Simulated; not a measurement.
# Au4P8Ba2, PBE: a self-consistent calculation at fixed positions

Program: an electronic-structure code (development build), plane waves with its own PAW datasets. The cell is a crystal's, with a point defect. It was generated, and needn't be a real material.

## Input

Lengths are in Å, energies in eV and positions fractional. Keys for the starting density, mixing and convergence are left out.

```yaml
crystal:
  lattice:
    - [-3.28256, 4.393882, -0.001866]
    - [3.311711, 0.016828, 10.870589]
    - [3.284345, 4.395194, 0.014995]
  atoms:
    - { symbol: Au, position: [0.281663, 0.576021, 0.980174] }
    - { symbol: Au, position: [0.953236, 0.928178, 0.288755] }
    - { symbol: P, position: [0.713577, 0.417154, 0.051088] }
    - { symbol: Au, position: [0.052427, 0.073153, 0.7303] }
    - { symbol: Ba, position: [0.122828, 0.254791, 0.143457] }
    - { symbol: Ba, position: [0.87735, 0.749155, 0.845539] }
    - { symbol: Au, position: [0.122342, 0.58826, 0.377169] }
    - { symbol: P, position: [0.497359, 0.593059, 0.508896] }
    - { symbol: P, position: [0.505208, 0.912359, 0.468896] }
    - { symbol: P, position: [0.382099, 0.90584, 0.154527] }
    - { symbol: P, position: [0.855005, 0.400048, 0.59804] }
    - { symbol: P, position: [0.506463, 0.410156, 0.486567] }
    - { symbol: P, position: [0.484003, 0.083577, 0.546947] }
    - { symbol: P, position: [0.581828, 0.095454, 0.896975] }
kpoints:
  mp_grid: { grid: [4, 2, 4], shift: [0.0, 0.5, 0.5] }
magnetization:
  spin_polarized: false
scf:
  occupations: { method: fermi_dirac }
  lower_state_search: "off"
hamiltonian:
  pseudopotentials: { kind: paw }
  xc: pbe
basis:
  ecutwfc: 420
```

## Result

- Free energy: -70543.1674 eV per cell, -5038.7977 eV per atom (its zero depends on the PAW datasets)
- Energy extrapolated to zero smearing: -70543.0796 eV per cell
- Valence electrons: 136
- k-points at the start of the run: 16
- Spin: not polarised

Electrons near each atom are the smooth valence density's integral over a sphere (radii in Å: Au 1.40, P 1.39, Ba 1.40). The spheres may overlap, only waves up to 11 Å⁻¹ are summed, and the values aren't ionic charges.

| Atom | Electrons |
|---|---|
| Au 1 | 18.31 |
| Au 2 | 18.03 |
| P 3 | 4.40 |
| Au 4 | 17.96 |
| Ba 5 | 7.35 |
| Ba 6 | 7.34 |
| Au 7 | 18.46 |
| P 8 | 4.76 |
| P 9 | 5.18 |
| P 10 | 4.99 |
| P 11 | 4.72 |
| P 12 | 4.86 |
| P 13 | 5.09 |
| P 14 | 4.69 |

Long-wave Fourier components of the smooth valence density, as its integral over the cell times exp(-iG·r), in electrons:

| h k l | d, Å | Re | Im |
|---|---|---|---|
| 0 1 0 | 10.862 | 0.77 | 13.0 |
| 0 2 0 | 5.431 | 34.9 | -20.9 |
| 0 1 1 | 5.121 | 5.77 | 6.55 |
| 1 -1 0 | 5.115 | 9.09 | 13.0 |
| 1 0 0 | 5.109 | 29.4 | -21.7 |
| 0 0 1 | 5.107 | -2.10 | -8.12 |
| 1 0 1 | 4.394 | -10.2 | -12.9 |
| 0 2 1 | 4.269 | 11.3 | -8.12 |
| 1 -2 0 | 4.260 | 35.5 | -5.83 |
| 1 1 0 | 4.251 | 18.7 | 19.5 |
| 0 1 -1 | 4.245 | -18.0 | -7.05 |
| 1 1 1 | 4.078 | 22.7 | 3.19 |
| 1 -1 1 | 4.069 | 5.00 | 18.7 |
| 0 3 0 | 3.621 | 5.54 | 22.0 |

This state isn't known to be the ground state.
